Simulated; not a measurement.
# Ag4S2, PBE: a self-consistent calculation at fixed positions

Program: an electronic-structure code (development build), plane waves with its own PAW datasets. The cell is strained, with displaced atoms. It was generated, and needn't be a real material.

## Input

Lengths are in Å, energies in eV and positions fractional. Keys for the starting density, mixing and convergence are left out.

```yaml
crystal:
  lattice:
    - [4.25425, -0.033134, -0.098562]
    - [-0.054119, 7.135774, -0.25567]
    - [-1.60364, -0.28415, 7.850969]
  atoms:
    - { symbol: Ag, position: [0.557538, 0.000776, 0.506228] }
    - { symbol: Ag, position: [0.527546, 0.496516, 0.515134] }
    - { symbol: S, position: [0.219115, 0.236934, 0.247398] }
    - { symbol: S, position: [0.753884, 0.750608, 0.756371] }
    - { symbol: Ag, position: [0.828674, 0.384603, 0.87637] }
    - { symbol: Ag, position: [0.131511, 0.856958, 0.099835] }
kpoints:
  mp_grid: { grid: [4, 3, 3], shift: [0.0, 0.0, 0.5] }
magnetization:
  spin_polarized: false
scf:
  occupations: { method: gaussian, width: 0.0474 }
  lower_state_search: "off"
hamiltonian:
  pseudopotentials: { kind: paw }
  xc: pbe
basis:
  ecutwfc: 420
```

## Result

- Free energy: -32162.0195 eV per cell, -5360.3366 eV per atom (its zero depends on the PAW datasets)
- Energy extrapolated to zero smearing: -32162.0164 eV per cell
- Valence electrons: 88
- k-points at the start of the run: 19
- Spin: not polarised

Electrons near each atom are the smooth valence density's integral over a sphere (radii in Å: Ag 1.40, S 1.32). The spheres may overlap, only waves up to 11 Å⁻¹ are summed, and the values aren't ionic charges.

| Atom | Electrons |
|---|---|
| Ag 1 | 17.74 |
| Ag 2 | 17.81 |
| S 3 | 4.97 |
| S 4 | 5.05 |
| Ag 5 | 17.72 |
| Ag 6 | 17.72 |

Long-wave Fourier components of the smooth valence density, as its integral over the cell times exp(-iG·r), in electrons:

| h k l | d, Å | Re | Im |
|---|---|---|---|
| 0 0 1 | 7.796 | -8.09 | 4.39 |
| 0 1 0 | 7.120 | -1.73 | 1.62 |
| 0 1 -1 | 5.463 | -6.11 | 19.3 |
| 0 1 1 | 5.074 | 5.14 | -12.6 |
| 1 0 0 | 4.147 | -10.8 | 10.2 |
| 1 0 -1 | 4.057 | 65.5 | -3.71 |
| 0 0 2 | 3.898 | 26.4 | -3.07 |
| 1 -1 0 | 3.632 | -8.16 | -16.5 |
| 0 2 0 | 3.560 | 19.9 | 27.6 |
| 1 1 -1 | 3.538 | 3.50 | -6.53 |
| 1 1 0 | 3.537 | 11.5 | -10.5 |
| 0 1 -2 | 3.531 | -16.7 | 20.0 |
| 1 -1 -1 | 3.512 | -7.20 | -9.60 |
| 1 0 1 | 3.362 | 17.3 | -9.84 |

This state isn't known to be the ground state.
